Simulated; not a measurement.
# Al2ZnSe4, r2SCAN: a self-consistent calculation at fixed positions

Program: an electronic-structure code (development build), plane waves with its own PAW datasets. The cell is a known structure type with other elements put in, at an estimated volume. It was generated, and needn't be a real material.

## Input

Lengths are in Å, energies in eV and positions fractional. Keys for the starting density, mixing and convergence are left out.

```yaml
crystal:
  lattice:
    - [0.0, 5.583866, 0.0]
    - [5.583866, 0.0, 0.0]
    - [2.791933, 2.791933, -5.686746]
  atoms:
    - { symbol: Al, position: [0.5, 0.5, 0.0] }
    - { symbol: Zn, position: [0.0, 0.0, 0.0] }
    - { symbol: Al, position: [0.75, 0.25, 0.5] }
    - { symbol: Se, position: [0.375, 0.375, 0.75] }
    - { symbol: Se, position: [0.625, 0.125, 0.25] }
    - { symbol: Se, position: [0.875, 0.875, 0.75] }
    - { symbol: Se, position: [0.125, 0.625, 0.25] }
kpoints:
  mp_grid: { grid: [4, 4, 3], shift: [0.0, 0.0, 0.5] }
magnetization:
  spin_polarized: false
scf:
  occupations: { method: fermi_dirac }
  lower_state_search: "off"
hamiltonian:
  pseudopotentials: { kind: paw }
  xc: r2scan
basis:
  ecutwfc: 500
```

## Result

- Free energy: -26325.8060 eV per cell, -3760.8294 eV per atom (its zero depends on the PAW datasets)
- Energy extrapolated to zero smearing: -26325.8060 eV per cell
- Valence electrons: 82
- k-points at the start of the run: 26
- Spin: not polarised

Electrons near each atom are the smooth valence density's integral over a sphere (radii in Å: Al 1.40, Zn 1.40, Se 1.40). The spheres may overlap, only waves up to 11 Å⁻¹ are summed, and the values aren't ionic charges.

| Atom | Electrons |
|---|---|
| Al 1 | 2.11 |
| Zn 2 | 11.36 |
| Al 3 | 2.13 |
| Se 4 | 15.14 |
| Se 5 | 15.14 |
| Se 6 | 15.14 |
| Se 7 | 15.14 |

Long-wave Fourier components of the smooth valence density, as its integral over the cell times exp(-iG·r), in electrons:

| h k l | d, Å | Re | Im |
|---|---|---|---|
| 0 0 1 | 5.687 | 10.6 | 0.00 |
| 0 1 0 | 5.012 | 8.75 | -1.45 |
| 0 1 1 | 5.012 | 8.75 | 1.45 |
| 1 0 0 | 5.012 | 8.75 | 1.45 |
| 1 0 1 | 5.012 | 8.75 | -1.45 |
| 1 1 1 | 3.948 | 9.34 | 0.00 |
| 1 -1 0 | 3.948 | 9.34 | 0.00 |
| 1 1 0 | 3.243 | 9.93 | 45.9 |
| 1 1 2 | 3.243 | 9.93 | -45.9 |
| 1 -1 1 | 3.243 | 9.93 | 45.9 |
| 1 -1 -1 | 3.243 | 9.93 | -45.9 |
| 0 1 2 | 3.136 | 8.14 | -0.34 |
| 0 1 -1 | 3.136 | 8.14 | 0.34 |
| 1 0 2 | 3.136 | 8.14 | 0.34 |

This state isn't known to be the ground state.
